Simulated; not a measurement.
# Br6Pd4Cs2, a composed functional: a self-consistent calculation at fixed positions

Program: an electronic-structure code (development build), plane waves with its own PAW datasets. The cell is a known structure type with other elements put in, then strained and with its atoms displaced. It was generated, and needn't be a real material.

## Input

Lengths are in Å, energies in eV and positions fractional. Keys for the starting density, mixing and convergence are left out.

```yaml
crystal:
  lattice:
    - [4.846439, 6.201222, 0.046152]
    - [4.863289, -6.214682, -0.091769]
    - [0.026967, -0.065129, -5.892019]
  atoms:
    - { symbol: Br, position: [0.612697, 0.821369, 0.739622] }
    - { symbol: Br, position: [0.387365, 0.181614, 0.241327] }
    - { symbol: Br, position: [0.811777, 0.611495, 0.261825] }
    - { symbol: Br, position: [0.179253, 0.390692, 0.731357] }
    - { symbol: Pd, position: [0.828631, 0.818755, 0.027209] }
    - { symbol: Pd, position: [0.151449, 0.161814, 0.507198] }
    - { symbol: Pd, position: [0.158598, 0.162737, 0.007025] }
    - { symbol: Pd, position: [0.831767, 0.839008, 0.517307] }
    - { symbol: Cs, position: [0.699456, 0.316292, 0.73961] }
    - { symbol: Cs, position: [0.313983, 0.675696, 0.250268] }
    - { symbol: Br, position: [0.107775, 0.881568, 0.750374] }
    - { symbol: Br, position: [0.876041, 0.116889, 0.253164] }
kpoints:
  mp_grid: { grid: [3, 3, 3], shift: [0.0, 0.5, 0.0] }
magnetization:
  spin_polarized: false
scf:
  occupations: { method: fermi_dirac }
  lower_state_search: "off"
hamiltonian:
  pseudopotentials: { kind: paw }
  xc: { exchange: r2scan, correlation: pbesol }
basis:
  ecutwfc: 500
```

## Result

- Free energy: -56166.3428 eV per cell, -4680.5286 eV per atom (its zero depends on the PAW datasets)
- Energy extrapolated to zero smearing: -56166.1177 eV per cell
- Valence electrons: 132
- k-points at the start of the run: 14
- Spin: not polarised

Electrons near each atom are the smooth valence density's integral over a sphere (radii in Å: Br 1.40, Pd 1.40, Cs 1.40). The spheres may overlap, only waves up to 11 Å⁻¹ are summed, and the values aren't ionic charges.

| Atom | Electrons |
|---|---|
| Br 1 | 6.55 |
| Br 2 | 6.42 |
| Br 3 | 6.68 |
| Br 4 | 6.46 |
| Pd 5 | 17.67 |
| Pd 6 | 17.54 |
| Pd 7 | 17.52 |
| Pd 8 | 17.69 |
| Cs 9 | 6.68 |
| Cs 10 | 6.68 |
| Br 11 | 6.23 |
| Br 12 | 6.21 |

Long-wave Fourier components of the smooth valence density, as its integral over the cell times exp(-iG·r), in electrons:

| h k l | d, Å | Re | Im |
|---|---|---|---|
| 0 1 0 | 7.657 | 31.9 | 0.75 |
| 1 0 0 | 7.638 | 34.5 | 2.43 |
| 1 -1 0 | 6.207 | 62.4 | 2.01 |
| 0 0 1 | 5.891 | -1.79 | -1.01 |
| 1 1 0 | 4.855 | -25.7 | -1.94 |
| 0 1 1 | 4.717 | 0.53 | 0.81 |
| 1 0 -1 | 4.679 | -0.90 | -1.60 |
| 1 0 1 | 4.650 | -1.39 | -0.31 |
| 0 1 -1 | 4.622 | -2.46 | 0.68 |
| 1 -1 -1 | 4.321 | 1.51 | -1.39 |
| 1 -1 1 | 4.226 | -1.67 | -4.03 |
| 0 2 0 | 3.829 | -35.7 | -1.91 |
| 2 0 0 | 3.819 | -34.4 | -1.94 |
| 1 -2 0 | 3.810 | 30.5 | -1.19 |

This state isn't known to be the ground state.
